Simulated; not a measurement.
# Zr2Ga4, a composed functional: a self-consistent calculation at fixed positions

Program: an electronic-structure code (development build), plane waves with its own PAW datasets. The cell is a known structure type with other elements put in, at an estimated volume. It was generated, and needn't be a real material.

## Input

Lengths are in Å, energies in eV and positions fractional. Keys for the starting density, mixing and convergence are left out.

```yaml
crystal:
  lattice:
    - [3.871621, 0.0, 0.0]
    - [1.935811, -7.60274, 0.0]
    - [0.0, 0.0, -3.819583]
  atoms:
    - { symbol: Zr, position: [0.106, 0.788, 0.75] }
    - { symbol: Zr, position: [0.894, 0.212, 0.25] }
    - { symbol: Ga, position: [0.75, 0.5, 0.75] }
    - { symbol: Ga, position: [0.25, 0.5, 0.25] }
    - { symbol: Ga, position: [0.355, 0.29, 0.75] }
    - { symbol: Ga, position: [0.645, 0.71, 0.25] }
kpoints:
  mp_grid: { grid: [5, 3, 5], shift: [0.5, 0.5, 0.5] }
magnetization:
  spin_polarized: false
scf:
  occupations: { method: cold, width: 0.0252 }
  lower_state_search: "off"
hamiltonian:
  pseudopotentials: { kind: paw }
  xc: { exchange: r2scan, correlation: pbesol }
basis:
  ecutwfc: 500
```

## Result

- Free energy: -23585.2771 eV per cell, -3930.8795 eV per atom (its zero depends on the PAW datasets)
- Energy extrapolated to zero smearing: -23585.2770 eV per cell
- Valence electrons: 76
- k-points at the start of the run: 24
- Spin: not polarised

Electrons near each atom are the smooth valence density's integral over a sphere (radii in Å: Zr 1.40, Ga 1.40). The spheres may overlap, only waves up to 11 Å⁻¹ are summed, and the values aren't ionic charges.

| Atom | Electrons |
|---|---|
| Zr 1 | 9.98 |
| Zr 2 | 9.98 |
| Ga 3 | 12.58 |
| Ga 4 | 12.58 |
| Ga 5 | 12.53 |
| Ga 6 | 12.53 |

Long-wave Fourier components of the smooth valence density, as its integral over the cell times exp(-iG·r), in electrons:

| h k l | d, Å | Re | Im |
|---|---|---|---|
| 0 1 0 | 7.603 | -25.3 | 0.00 |
| 0 2 0 | 3.801 | -10.8 | 0.00 |
| 1 0 0 | 3.752 | -0.78 | 0.00 |
| 1 1 0 | 3.752 | -0.79 | 0.00 |
| 0 1 1 | 3.413 | 5.90 | 0.00 |
| 0 1 -1 | 3.413 | -5.90 | 0.00 |
| 1 2 0 | 3.077 | 11.9 | 0.00 |
| 1 -1 0 | 3.077 | 11.9 | 0.00 |
| 0 2 1 | 2.694 | -12.6 | 0.00 |
| 0 2 -1 | 2.694 | 12.6 | 0.00 |
| 1 0 1 | 2.677 | 2.68 | 0.00 |
| 1 0 -1 | 2.677 | -2.68 | 0.00 |
| 1 1 1 | 2.677 | -2.68 | 0.00 |
| 1 1 -1 | 2.677 | 2.68 | 0.00 |

This state isn't known to be the ground state.
